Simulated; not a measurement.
# K4Ge6, PBE: a self-consistent calculation at fixed positions

Program: an electronic-structure code (development build), plane waves with its own PAW datasets. The cell is a known structure type with other elements put in, then strained and with its atoms displaced. It was generated, and needn't be a real material.

## Input

Lengths are in Å, energies in eV and positions fractional. Keys for the starting density, mixing and convergence are left out.

```yaml
crystal:
  lattice:
    - [0.007313, 0.007109, 6.396801]
    - [6.49272, -3.445124, 3.202008]
    - [6.480873, 3.436549, -3.187163]
  atoms:
    - { symbol: K, position: [0.353107, 0.012588, 0.703948] }
    - { symbol: K, position: [0.645663, 0.988495, 0.296721] }
    - { symbol: K, position: [0.164492, 0.691369, 0.012963] }
    - { symbol: K, position: [0.814832, 0.320814, 0.969145] }
    - { symbol: Ge, position: [0.232632, 0.498476, 0.502892] }
    - { symbol: Ge, position: [0.738734, 0.514708, 0.488863] }
    - { symbol: Ge, position: [0.305715, 0.787584, 0.40824] }
    - { symbol: Ge, position: [0.682346, 0.213479, 0.579628] }
    - { symbol: Ge, position: [0.198296, 0.401109, 0.802098] }
    - { symbol: Ge, position: [0.813901, 0.569861, 0.219622] }
kpoints:
  mp_grid: { grid: [4, 3, 3], shift: [0.0, 0.0, 0.0] }
magnetization:
  spin_polarized: false
scf:
  occupations: { method: fermi_dirac }
  lower_state_search: "off"
hamiltonian:
  pseudopotentials: { kind: paw }
  xc: pbe
basis:
  ecutwfc: 420
```

## Result

- Free energy: -31920.3697 eV per cell, -3192.0370 eV per atom (its zero depends on the PAW datasets)
- Energy extrapolated to zero smearing: -31920.2743 eV per cell
- Valence electrons: 120
- k-points at the start of the run: 19
- Spin: not polarised

Electrons near each atom are the smooth valence density's integral over a sphere (radii in Å: K 1.40, Ge 1.40). The spheres may overlap, only waves up to 11 Å⁻¹ are summed, and the values aren't ionic charges.

| Atom | Electrons |
|---|---|
| K 1 | 7.84 |
| K 2 | 7.85 |
| K 3 | 7.85 |
| K 4 | 7.84 |
| Ge 5 | 13.17 |
| Ge 6 | 13.19 |
| Ge 7 | 12.89 |
| Ge 8 | 12.84 |
| Ge 9 | 12.91 |
| Ge 10 | 12.99 |

Long-wave Fourier components of the smooth valence density, as its integral over the cell times exp(-iG·r), in electrons:

| h k l | d, Å | Re | Im |
|---|---|---|---|
| 0 1 1 | 6.487 | 32.7 | -0.04 |
| 0 1 0 | 6.088 | -31.9 | -0.80 |
| 0 0 1 | 6.081 | -29.8 | -1.08 |
| 1 1 0 | 5.742 | -1.26 | -0.18 |
| 1 0 -1 | 5.732 | -2.12 | -0.69 |
| 1 0 0 | 4.693 | -2.13 | -0.25 |
| 1 1 -1 | 4.682 | 2.78 | 1.02 |
| 1 1 1 | 3.804 | -19.0 | -0.55 |
| 1 2 0 | 3.801 | 20.3 | 3.80 |
| 1 -1 -1 | 3.801 | 19.3 | -1.88 |
| 1 0 -2 | 3.792 | -16.6 | -1.03 |
| 0 2 1 | 3.665 | -26.0 | 0.33 |
| 0 1 2 | 3.660 | -27.6 | -2.38 |
| 1 2 1 | 3.586 | -0.26 | -0.41 |

This state isn't known to be the ground state.
